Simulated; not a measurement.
# Te4CdAl2, RPBE: a self-consistent calculation at fixed positions

Program: an electronic-structure code (development build), plane waves with its own PAW datasets. The cell is strained, with displaced atoms. It was generated, and needn't be a real material.

## Input

Lengths are in Å, energies in eV and positions fractional. Keys for the starting density, mixing and convergence are left out.

```yaml
crystal:
  lattice:
    - [-0.058137, 5.910598, 0.158824]
    - [5.9371, -0.058137, -0.053649]
    - [2.993969, 2.764923, -6.105522]
  atoms:
    - { symbol: Te, position: [0.377597, 0.372495, 0.750616] }
    - { symbol: Te, position: [0.623127, 0.123452, 0.256289] }
    - { symbol: Te, position: [0.879767, 0.877925, 0.74585] }
    - { symbol: Te, position: [0.125505, 0.62388, 0.249252] }
    - { symbol: Cd, position: [0.004516, 0.001127, 0.000965] }
    - { symbol: Al, position: [0.745313, 0.242398, 0.50912] }
    - { symbol: Al, position: [0.494581, 0.507444, 0.003043] }
kpoints:
  mp_grid: { grid: [4, 4, 3], shift: [0.5, 0.5, 0.0] }
magnetization:
  spin_polarized: false
scf:
  occupations: { method: cold, width: 0.0322 }
  lower_state_search: "off"
hamiltonian:
  pseudopotentials: { kind: paw }
  xc: rpbe
basis:
  ecutwfc: 420
```

## Result

- Free energy: -37300.9155 eV per cell, -5328.7022 eV per atom (its zero depends on the PAW datasets)
- Energy extrapolated to zero smearing: -37300.9155 eV per cell
- Valence electrons: 90
- k-points at the start of the run: 24
- Spin: not polarised

Electrons near each atom are the smooth valence density's integral over a sphere (radii in Å: Te 1.40, Cd 1.40, Al 1.40). The spheres may overlap, only waves up to 11 Å⁻¹ are summed, and the values aren't ionic charges.

| Atom | Electrons |
|---|---|
| Te 1 | 14.29 |
| Te 2 | 14.27 |
| Te 3 | 14.31 |
| Te 4 | 14.29 |
| Cd 5 | 19.05 |
| Al 6 | 2.18 |
| Al 7 | 2.11 |

Long-wave Fourier components of the smooth valence density, as the integral over the cell of the density times exp(-iG·r), in electrons:

| h k l | d, Å | Re | Im |
|---|---|---|---|
| 0 0 1 | 6.151 | 17.1 | -0.04 |
| 1 0 0 | 5.436 | 15.6 | 0.85 |
| 0 1 1 | 5.382 | 15.3 | 1.97 |
| 0 1 0 | 5.310 | 16.0 | -1.99 |
| 1 0 1 | 5.216 | 15.6 | -2.64 |
| 1 -1 0 | 4.226 | 15.9 | -0.63 |
| 1 1 1 | 4.147 | 15.7 | -0.52 |
| 1 -1 -1 | 3.567 | 16.2 | -43.4 |
| 1 1 0 | 3.479 | 16.5 | 42.0 |
| 1 0 -1 | 3.454 | 14.1 | -1.74 |
| 1 -1 1 | 3.405 | 16.7 | 41.3 |
| 0 1 2 | 3.401 | 14.6 | -0.37 |
| 1 1 2 | 3.399 | 15.5 | -42.4 |
| 0 1 -1 | 3.347 | 12.8 | 0.42 |

This state isn't known to be the ground state.
